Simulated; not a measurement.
# ScN, HSE06: a self-consistent calculation at fixed positions

Program: an electronic-structure code (development build), plane waves with its own PAW datasets. The cell matches entry 1011317 of the Crystallography Open Database, at 1.005 times its volume per atom.

## Input

Lengths are in Å, energies in eV and positions fractional. Keys for the starting density, mixing and convergence are left out.

```yaml
crystal:
  lattice:
    - [0.0, 2.223769, 2.223769]
    - [2.223769, 0.0, 2.223769]
    - [2.223769, 2.223769, 0.0]
  atoms:
    - { symbol: Sc, position: [0.0, 0.0, 0.0] }
    - { symbol: "N", position: [0.5, 0.5, 0.5] }
kpoints:
  mp_grid: { grid: [4, 4, 4], shift: [0, 0, 0] }
magnetization:
  spin_polarized: false
scf:
  occupations: { method: cold, width: 0.1355 }
hamiltonian:
  pseudopotentials: { kind: paw }
  xc: hse06
basis:
  ecutwfc: 420
```

## Result

The hybrid ran on the mesh above. Its free energy and density were then corrected to a 7×7×7 mesh, by adding the change that a PBE run showed between the two meshes.

- Free energy: -2523.9364 eV per cell, -1261.9682 eV per atom (its zero depends on the PAW datasets)
- Valence electrons: 16
- k-points at the start of the run: 8
- Spin: not polarised

Electrons near each atom are the smooth valence density's integral over a sphere (radii in Å: Sc 1.40, N 1.02). The spheres may overlap, only waves up to 11 Å⁻¹ are summed, and the values aren't ionic charges.

| Atom | Electrons |
|---|---|
| Sc 1 | 10.00 |
| N 2 | 5.01 |

Long-wave Fourier components of the smooth valence density, as its integral over the cell times exp(-iG·r), in electrons:

| h k l | d, Å | Re | Im |
|---|---|---|---|
| 0 0 1 | 2.568 | 2.41 | 0.00 |
| 0 1 0 | 2.568 | 2.41 | 0.00 |
| 1 0 0 | 2.568 | 2.41 | 0.00 |
| 1 1 1 | 2.568 | 2.41 | 0.00 |
| 0 1 1 | 2.224 | 7.20 | 0.00 |
| 1 0 1 | 2.224 | 7.20 | 0.00 |
| 1 1 0 | 2.224 | 7.20 | 0.00 |
| 0 1 -1 | 1.572 | 3.78 | 0.00 |
| 1 0 -1 | 1.572 | 3.78 | 0.00 |
| 1 1 2 | 1.572 | 3.78 | 0.00 |
| 1 2 1 | 1.572 | 3.78 | 0.00 |
| 1 -1 0 | 1.572 | 3.78 | 0.00 |
| 2 1 1 | 1.572 | 3.78 | 0.00 |
| 0 1 2 | 1.341 | 1.10 | 0.00 |

This state isn't known to be the ground state.
